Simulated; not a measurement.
# P2, PBE: a self-consistent calculation at fixed positions

Program: an electronic-structure code (development build), plane waves with its own PAW datasets. The system is an isolated atom, molecule or cluster in a periodic box.

## Input

Lengths are in Å, energies in eV and positions fractional. Keys for the starting density, mixing and convergence are left out.

```yaml
crystal:
  lattice:
    - [11.475219, 0.0, 0.0]
    - [0.0, 11.475219, 0.0]
    - [0.0, 0.0, 11.475219]
  atoms:
    - { symbol: P, position: [0.5, 0.5, 0.362752465], spin: 1.0 }
    - { symbol: P, position: [0.5, 0.5, 0.637247535], spin: -1.0 }
kpoints:
  mp_grid: { grid: [1, 1, 1], shift: [0.0, 0.0, 0.0] }
magnetization:
  spin_polarized: true
scf:
  occupations: { method: gaussian, width: 0.0307 }
hamiltonian:
  pseudopotentials: { kind: paw }
  xc: pbe
basis:
  ecutwfc: 420
```

## Result

- Free energy: -1505.1988 eV per cell, -752.5994 eV per atom (its zero depends on the PAW datasets)
- Energy extrapolated to zero smearing: -1505.1988 eV per cell
- Valence electrons: 10
- k-points at the start of the run: 1
- Spin: collinear
- Total spin moment of the cell: about 0.0 μB

Electrons near each atom are the smooth valence density's integral over a sphere (radii in Å: P 1.39). The spheres may overlap, only waves up to 11 Å⁻¹ are summed, and the values aren't ionic charges. The spin moments are the program's own, from other spheres that don't overlap.

| Atom | Electrons | Spin moment, μB |
|---|---|---|
| P 1 | 3.71 | 1.76 |
| P 2 | 3.71 | -1.76 |

Long-wave Fourier components of the smooth valence density, as its integral over the cell times exp(-iG·r), in electrons:

| h k l | d, Å | Re | Im |
|---|---|---|---|
| 0 0 1 | 11.475 | -6.05 | 0.00 |
| 0 1 0 | 11.475 | -9.25 | 0.00 |
| 1 0 0 | 11.475 | -9.25 | 0.00 |
| 0 1 1 | 8.114 | 5.60 | 0.00 |
| 0 1 -1 | 8.114 | 5.60 | 0.00 |
| 1 0 1 | 8.114 | 5.60 | 0.00 |
| 1 0 -1 | 8.114 | 5.60 | 0.00 |
| 1 1 0 | 8.114 | 8.57 | 0.00 |
| 1 -1 0 | 8.114 | 8.57 | 0.00 |
| 1 1 1 | 6.625 | -5.19 | 0.00 |
| 1 1 -1 | 6.625 | -5.19 | 0.00 |
| 1 -1 1 | 6.625 | -5.19 | 0.00 |
| 1 -1 -1 | 6.625 | -5.19 | 0.00 |
| 0 0 2 | 5.738 | -1.05 | 0.00 |

This state isn't known to be the ground state.
